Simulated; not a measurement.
# NBrH4, PBE: a self-consistent calculation at fixed positions

Program: an electronic-structure code (development build), plane waves with its own PAW datasets. The cell matches entry 1008127 of the Crystallography Open Database, at 0.985 times its volume per atom.

## Input

Lengths are in Å, energies in eV and positions fractional. Keys for the starting density, mixing and convergence are left out.

```yaml
crystal:
  lattice:
    - [3.979844, 0.0, 0.0]
    - [0.0, 3.979844, 0.0]
    - [0.0, 0.0, 3.979844]
  atoms:
    - { symbol: "N", position: [0.0, 0.0, 0.0] }
    - { symbol: Br, position: [0.5, 0.5, 0.5] }
    - { symbol: H, position: [0.148, 0.148, 0.148] }
    - { symbol: H, position: [0.148, 0.852, 0.852] }
    - { symbol: H, position: [0.852, 0.852, 0.148] }
    - { symbol: H, position: [0.852, 0.148, 0.852] }
kpoints:
  mp_grid: { grid: [5, 5, 5], shift: [0.5, 0.5, 0.5] }
magnetization:
  spin_polarized: false
scf:
  occupations: { method: cold, width: 0.1358 }
  lower_state_search: "off"
hamiltonian:
  pseudopotentials: { kind: paw }
  xc: pbe
basis:
  ecutwfc: 420
```

## Result

- Free energy: -3233.8095 eV per cell, -538.9683 eV per atom (its zero depends on the PAW datasets)
- Energy extrapolated to zero smearing: -3233.8095 eV per cell
- Valence electrons: 16
- k-points at the start of the run: 10
- Spin: not polarised

Electrons near each atom are the smooth valence density's integral over a sphere (radii in Å: N 1.02, Br 1.40, H 0.66). The spheres may overlap, only waves up to 11 Å⁻¹ are summed, and the values aren't ionic charges.

| Atom | Electrons |
|---|---|
| N 1 | 5.69 |
| Br 2 | 6.11 |
| H 3 | 0.94 |
| H 4 | 0.94 |
| H 5 | 0.94 |
| H 6 | 0.94 |

Long-wave Fourier components of the smooth valence density, as its integral over the cell times exp(-iG·r), in electrons:

| h k l | d, Å | Re | Im |
|---|---|---|---|
| 0 0 1 | 3.980 | 1.26 | 0.00 |
| 0 1 0 | 3.980 | 1.26 | 0.00 |
| 1 0 0 | 3.980 | 1.26 | 0.00 |
| 0 1 1 | 2.814 | 6.57 | 0.00 |
| 0 1 -1 | 2.814 | 6.57 | 0.00 |
| 1 0 1 | 2.814 | 6.57 | 0.00 |
| 1 0 -1 | 2.814 | 6.57 | 0.00 |
| 1 1 0 | 2.814 | 6.57 | 0.00 |
| 1 -1 0 | 2.814 | 6.57 | 0.00 |
| 1 1 1 | 2.298 | 1.68 | 0.84 |
| 1 1 -1 | 2.298 | 1.68 | -0.84 |
| 1 -1 1 | 2.298 | 1.68 | -0.84 |
| 1 -1 -1 | 2.298 | 1.68 | 0.84 |
| 0 0 2 | 1.990 | 2.55 | 0.00 |

This state isn't known to be the ground state.
